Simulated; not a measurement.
# Sr2PdO3, PBE: a self-consistent calculation at fixed positions

Program: an electronic-structure code (development build), plane waves with its own PAW datasets. The cell is a known structure type with other elements put in, then strained and with its atoms displaced. It was generated, and needn't be a real material.

## Input

Lengths are in Å, energies in eV and positions fractional. Keys for the starting density, mixing and convergence are left out.

```yaml
crystal:
  lattice:
    - [-0.009492, -0.004077, 3.800457]
    - [0.002794, -4.050538, 0.004336]
    - [6.610557, 2.022742, -1.918894]
  atoms:
    - { symbol: Sr, position: [0.35139, 0.338585, 0.710423] }
    - { symbol: Sr, position: [0.634749, 0.646608, 0.285937] }
    - { symbol: Pd, position: [0.022734, 0.016958, 0.002831] }
    - { symbol: O, position: [0.003238, 0.513711, 0.011443] }
    - { symbol: O, position: [0.160968, 0.158591, 0.304241] }
    - { symbol: O, position: [0.855422, 0.843089, 0.69772] }
kpoints:
  mp_grid: { grid: [5, 5, 3], shift: [0.5, 0.5, 0.0] }
magnetization:
  spin_polarized: false
scf:
  occupations: { method: fermi_dirac }
  lower_state_search: "off"
hamiltonian:
  pseudopotentials: { kind: paw }
  xc: pbe
basis:
  ecutwfc: 420
```

## Result

- Free energy: -15768.0763 eV per cell, -2628.0127 eV per atom (its zero depends on the PAW datasets)
- Energy extrapolated to zero smearing: -15768.0730 eV per cell
- Valence electrons: 56
- k-points at the start of the run: 38
- Spin: not polarised

Electrons near each atom are the smooth valence density's integral over a sphere (radii in Å: Sr 1.40, Pd 1.40, O 0.95). The spheres may overlap, only waves up to 11 Å⁻¹ are summed, and the values aren't ionic charges.

| Atom | Electrons |
|---|---|
| Sr 1 | 8.02 |
| Sr 2 | 8.03 |
| Pd 3 | 17.66 |
| O 4 | 5.66 |
| O 5 | 5.60 |
| O 6 | 5.59 |

Long-wave Fourier components of the smooth valence density, as the integral over the cell of the density times exp(-iG·r), in electrons:

| h k l | d, Å | Re | Im |
|---|---|---|---|
| 0 0 1 | 6.607 | 14.4 | -0.73 |
| 0 1 0 | 3.874 | 7.30 | -1.34 |
| 0 1 -1 | 3.871 | 6.75 | -1.43 |
| 1 0 -1 | 3.657 | 17.0 | -1.89 |
| 1 0 0 | 3.647 | 16.6 | -2.59 |
| 0 0 2 | 3.304 | 0.29 | -1.23 |
| 0 1 1 | 2.984 | 6.87 | -0.12 |
| 0 1 -2 | 2.979 | 6.56 | -0.97 |
| 1 0 -2 | 2.885 | 15.0 | -0.17 |
| 1 0 1 | 2.870 | 14.7 | -1.25 |
| 1 1 -1 | 2.775 | 23.2 | -2.13 |
| 1 -1 0 | 2.768 | 23.4 | -1.11 |
| 1 1 -2 | 2.561 | 2.03 | -2.27 |
| 1 -1 -1 | 2.558 | 0.80 | -0.60 |

This state isn't known to be the ground state.
